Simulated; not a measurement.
# SrZr2O6, revPBE: a self-consistent calculation at fixed positions

Program: an electronic-structure code (development build), plane waves with its own PAW datasets. The cell is a crystal's, with a point defect. It was generated, and needn't be a real material.

## Input

Lengths are in Å, energies in eV and positions fractional. Keys for the starting density, mixing and convergence are left out.

```yaml
crystal:
  lattice:
    - [8.07354, -0.10958, 0.258729]
    - [-0.05479, 4.121276, -0.051797]
    - [0.129364, -0.051797, 4.135207]
  atoms:
    - { symbol: Sr, position: [0.506215, 0.006742, 0.029981] }
    - { symbol: Zr, position: [0.246865, 0.513248, 0.487285] }
    - { symbol: Zr, position: [0.774942, 0.469224, 0.52559] }
    - { symbol: O, position: [0.251179, 0.50925, 0.997346] }
    - { symbol: O, position: [0.770302, 0.550645, 0.979989] }
    - { symbol: O, position: [0.003805, 0.541381, 0.471454] }
    - { symbol: O, position: [0.501324, 0.510251, 0.502275] }
    - { symbol: O, position: [0.247054, 0.994161, 0.478077] }
    - { symbol: O, position: [0.766933, 0.010687, 0.531709] }
kpoints:
  mp_grid: { grid: [3, 5, 4], shift: [0.0, 0.5, 0.0] }
magnetization:
  spin_polarized: false
scf:
  occupations: { method: fermi_dirac }
  lower_state_search: "off"
hamiltonian:
  pseudopotentials: { kind: paw }
  xc: revpbe
basis:
  ecutwfc: 420
```

## Result

- Free energy: -15346.3190 eV per cell, -1705.1466 eV per atom (its zero depends on the PAW datasets)
- Energy extrapolated to zero smearing: -15346.1767 eV per cell
- Valence electrons: 70
- k-points at the start of the run: 31
- Spin: not polarised

Electrons near each atom are the smooth valence density's integral over a sphere (radii in Å: Sr 1.40, Zr 1.40, O 0.95). The spheres may overlap, only waves up to 11 Å⁻¹ are summed, and the values aren't ionic charges.

| Atom | Electrons |
|---|---|
| Sr 1 | 7.97 |
| Zr 2 | 10.71 |
| Zr 3 | 11.04 |
| O 4 | 5.65 |
| O 5 | 5.66 |
| O 6 | 5.74 |
| O 7 | 5.67 |
| O 8 | 5.67 |
| O 9 | 5.69 |

Long-wave Fourier components of the smooth valence density, as its integral over the cell times exp(-iG·r), in electrons:

| h k l | d, Å | Re | Im |
|---|---|---|---|
| 1 0 0 | 8.059 | -5.26 | 0.05 |
| 0 0 1 | 4.128 | -19.7 | -0.34 |
| 0 1 0 | 4.119 | -19.2 | 2.38 |
| 2 0 0 | 4.030 | -19.0 | 3.57 |
| 1 0 1 | 3.772 | -10.8 | 0.88 |
| 1 -1 0 | 3.707 | -7.90 | -0.47 |
| 1 1 0 | 3.630 | -5.27 | 1.87 |
| 1 0 -1 | 3.584 | -2.59 | -0.03 |
| 2 0 1 | 2.979 | 6.14 | -4.14 |
| 0 1 -1 | 2.951 | 6.80 | 1.77 |
| 2 -1 0 | 2.918 | 6.41 | -2.31 |
| 0 1 1 | 2.882 | 7.10 | -0.12 |
| 2 1 0 | 2.844 | 6.36 | -1.56 |
| 1 -1 1 | 2.830 | -1.36 | 2.06 |

This state isn't known to be the ground state.
